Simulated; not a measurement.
# Na, LDA: a self-consistent calculation at fixed positions

Program: an electronic-structure code (development build), plane waves with its own PAW datasets. The cell is a known structure type with other elements put in, then strained and with its atoms displaced. It was generated, and needn't be a real material.

## Input

Lengths are in Å, energies in eV and positions fractional. Keys for the starting density, mixing and convergence are left out.

```yaml
crystal:
  lattice:
    - [-0.006113, 2.338589, 2.329415]
    - [2.295089, 0.034037, 2.289266]
    - [2.340444, 2.343795, -0.011318]
  atoms:
    - { symbol: Na, position: [0.020155, 0.978971, 0.952326] }
kpoints:
  mp_grid: { grid: [7, 7, 7], shift: [0.0, 0.5, 0.0] }
magnetization:
  spin_polarized: false
scf:
  occupations: { method: fermi_dirac }
  lower_state_search: "off"
hamiltonian:
  pseudopotentials: { kind: paw }
  xc: lda
basis:
  ecutwfc: 420
```

## Result

- Free energy: -1466.5181 eV per cell, -1466.5181 eV per atom (its zero depends on the PAW datasets)
- Energy extrapolated to zero smearing: -1466.5123 eV per cell
- Valence electrons: 9
- k-points at the start of the run: 172
- Spin: not polarised

Electrons near each atom are the smooth valence density's integral over a sphere (radii in Å: Na 1.40). The spheres may overlap, only waves up to 11 Å⁻¹ are summed, and the values aren't ionic charges.

| Atom | Electrons |
|---|---|
| Na 1 | 8.36 |

Long-wave Fourier components of the smooth valence density, as its integral over the cell times exp(-iG·r), in electrons:

| h k l | d, Å | Re | Im |
|---|---|---|---|
| 0 0 1 | 2.703 | 6.05 | 1.87 |
| 1 0 0 | 2.695 | 6.27 | -0.80 |
| 1 1 1 | 2.685 | 6.02 | 1.90 |
| 0 1 0 | 2.633 | 6.20 | 0.82 |
| 1 0 1 | 2.324 | 5.78 | 1.01 |
| 0 1 1 | 2.320 | 5.33 | 2.45 |
| 1 1 0 | 2.314 | 5.86 | 0.03 |
| 1 0 -1 | 1.657 | 4.08 | -1.85 |
| 1 1 2 | 1.656 | 3.68 | 2.55 |
| 2 1 1 | 1.650 | 4.39 | 0.79 |
| 0 1 -1 | 1.629 | 4.34 | -0.73 |
| 1 -1 0 | 1.628 | 4.25 | -1.12 |
| 1 2 1 | 1.621 | 3.96 | 1.85 |
| 0 1 2 | 1.413 | 2.72 | 2.44 |

This state isn't known to be the ground state.
